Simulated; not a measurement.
# Se4Cu2O10W, PBE: a self-consistent calculation at fixed positions

Program: an electronic-structure code (development build), plane waves with its own PAW datasets. The cell is a crystal's, with a point defect. It was generated, and needn't be a real material.

## Input

Lengths are in Å, energies in eV and positions fractional. Keys for the starting density, mixing and convergence are left out.

```yaml
crystal:
  lattice:
    - [0.002008, 4.785864, 0.122303]
    - [6.08285, -2.390379, -0.130085]
    - [3.017291, -0.184919, -7.702342]
  atoms:
    - { symbol: Se, position: [0.195474, 0.277893, 0.177418] }
    - { symbol: Se, position: [0.925733, 0.723083, 0.328087] }
    - { symbol: Se, position: [0.800286, 0.720444, 0.829862] }
    - { symbol: Se, position: [0.07407, 0.280457, 0.672165] }
    - { symbol: Cu, position: [0.497852, 0.996472, 0.50609] }
    - { symbol: Cu, position: [0.503785, 0.001873, 0.0015] }
    - { symbol: O, position: [0.881725, 0.99148, 0.257883] }
    - { symbol: O, position: [0.118141, 0.001192, 0.749429] }
    - { symbol: O, position: [0.403534, 0.24746, 0.339582] }
    - { symbol: O, position: [0.150181, 0.751725, 0.155691] }
    - { symbol: O, position: [0.600274, 0.750856, 0.660118] }
    - { symbol: O, position: [0.851813, 0.253342, 0.840771] }
    - { symbol: O, position: [0.393669, 0.249327, 0.011616] }
    - { symbol: O, position: [0.156176, 0.747069, 0.487595] }
    - { symbol: O, position: [0.598571, 0.747019, 0.984212] }
    - { symbol: O, position: [0.857515, 0.257537, 0.509287] }
    - { symbol: W, position: [0.987564, 0.99735, 0.480858] }
kpoints:
  mp_grid: { grid: [4, 3, 3], shift: [0.0, 0.0, 0.5] }
magnetization:
  spin_polarized: false
scf:
  occupations: { method: fermi_dirac }
  lower_state_search: "off"
hamiltonian:
  pseudopotentials: { kind: paw }
  xc: pbe
basis:
  ecutwfc: 420
```

## Result

- Free energy: -51162.5458 eV per cell, -3009.5615 eV per atom (its zero depends on the PAW datasets)
- Energy extrapolated to zero smearing: -51162.4143 eV per cell
- Valence electrons: 176
- k-points at the start of the run: 19
- Spin: not polarised

Electrons near each atom are the smooth valence density's integral over a sphere (radii in Å: Se 1.40, Cu 1.40, O 0.95, W 1.40). The spheres may overlap, only waves up to 11 Å⁻¹ are summed, and the values aren't ionic charges.

| Atom | Electrons |
|---|---|
| Se 1 | 16.62 |
| Se 2 | 16.86 |
| Se 3 | 16.61 |
| Se 4 | 16.67 |
| Cu 5 | 19.88 |
| Cu 6 | 19.07 |
| O 7 | 5.99 |
| O 8 | 5.81 |
| O 9 | 5.91 |
| O 10 | 5.70 |
| O 11 | 5.89 |
| O 12 | 5.72 |
| O 13 | 5.67 |
| O 14 | 5.87 |
| O 15 | 5.72 |
| O 16 | 5.86 |
| W 17 | 13.52 |

Long-wave Fourier components of the smooth valence density, as its integral over the cell times exp(-iG·r), in electrons:

| h k l | d, Å | Re | Im |
|---|---|---|---|
| 0 0 1 | 7.660 | -12.6 | -1.21 |
| 0 1 1 | 5.670 | -11.4 | -1.65 |
| 0 1 0 | 5.639 | 46.5 | 0.64 |
| 1 0 0 | 4.433 | 11.4 | 0.66 |
| 1 -1 0 | 4.372 | 9.61 | 1.18 |
| 1 -1 -1 | 4.154 | 20.6 | 0.89 |
| 1 0 1 | 4.018 | -39.5 | -1.97 |
| 0 1 2 | 3.927 | 11.5 | 2.27 |
| 0 1 -1 | 3.896 | -9.38 | 0.89 |
| 0 0 2 | 3.830 | 15.1 | 2.21 |
| 1 0 -1 | 3.678 | -5.36 | 2.00 |
| 1 -1 1 | 3.519 | -11.7 | -2.84 |
| 1 -1 -2 | 3.200 | -71.8 | -3.73 |
| 1 -2 -1 | 3.088 | -28.6 | 0.30 |

This state isn't known to be the ground state.
